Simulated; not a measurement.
# O6Pb2TeMg, r2SCAN: a self-consistent calculation at fixed positions

Program: an electronic-structure code (development build), plane waves with its own PAW datasets. The cell is strained, with displaced atoms. It was generated, and needn't be a real material.

## Input

Lengths are in Å, energies in eV and positions fractional. Keys for the starting density, mixing and convergence are left out.

```yaml
crystal:
  lattice:
    - [-0.001773, 3.907637, 3.921128]
    - [3.912896, 0.011445, 3.90791]
    - [3.932288, 3.913811, -0.007947]
  atoms:
    - { symbol: O, position: [0.753748, 0.280524, 0.26338] }
    - { symbol: O, position: [0.236381, 0.778239, 0.207941] }
    - { symbol: O, position: [0.306676, 0.723246, 0.778063] }
    - { symbol: O, position: [0.799816, 0.18365, 0.750006] }
    - { symbol: O, position: [0.239441, 0.28793, 0.750954] }
    - { symbol: O, position: [0.718103, 0.76444, 0.27051] }
    - { symbol: Pb, position: [0.254788, 0.199084, 0.284399] }
    - { symbol: Pb, position: [0.767633, 0.70038, 0.744817] }
    - { symbol: Te, position: [0.450651, 0.493847, 0.509211] }
    - { symbol: Mg, position: [0.968408, 0.062723, 0.986885] }
kpoints:
  mp_grid: { grid: [4, 4, 4], shift: [0.5, 0.0, 0.5] }
magnetization:
  spin_polarized: false
scf:
  occupations: { method: fermi_dirac, width: 0.0389 }
  lower_state_search: "off"
hamiltonian:
  pseudopotentials: { kind: paw }
  xc: r2scan
basis:
  ecutwfc: 500
```

## Result

- Free energy: -36169.7013 eV per cell, -3616.9701 eV per atom (its zero depends on the PAW datasets)
- Energy extrapolated to zero smearing: -36169.7013 eV per cell
- Valence electrons: 90
- k-points at the start of the run: 32
- Spin: not polarised

Electrons near each atom are the smooth valence density's integral over a sphere (radii in Å: O 0.95, Pb 1.40, Te 1.40, Mg 1.40). The spheres may overlap, only waves up to 11 Å⁻¹ are summed, and the values aren't ionic charges.

| Atom | Electrons |
|---|---|
| O 1 | 5.85 |
| O 2 | 5.72 |
| O 3 | 5.69 |
| O 4 | 5.76 |
| O 5 | 6.07 |
| O 6 | 5.67 |
| Pb 7 | 11.85 |
| Pb 8 | 11.88 |
| Te 9 | 15.53 |
| Mg 10 | 10.93 |

Long-wave Fourier components of the smooth valence density, as the integral over the cell of the density times exp(-iG·r), in electrons:

| h k l | d, Å | Re | Im |
|---|---|---|---|
| 0 0 1 | 4.534 | -4.91 | 1.75 |
| 1 0 0 | 4.525 | -2.73 | -1.86 |
| 1 1 1 | 4.522 | -1.76 | -3.80 |
| 0 1 0 | 4.504 | -3.74 | -2.97 |
| 0 1 1 | 3.923 | 10.3 | -5.09 |
| 1 1 0 | 3.918 | 10.2 | -3.91 |
| 1 0 1 | 3.905 | 9.90 | 5.30 |
| 1 0 -1 | 2.780 | 19.8 | 0.83 |
| 1 1 2 | 2.774 | 21.2 | 2.73 |
| 2 1 1 | 2.768 | 17.9 | 1.85 |
| 1 2 1 | 2.765 | 18.1 | 12.6 |
| 0 1 -1 | 2.764 | 19.0 | 4.87 |
| 1 -1 0 | 2.761 | 19.4 | 6.73 |
| 0 1 2 | 2.371 | 1.67 | -0.50 |

This state isn't known to be the ground state.
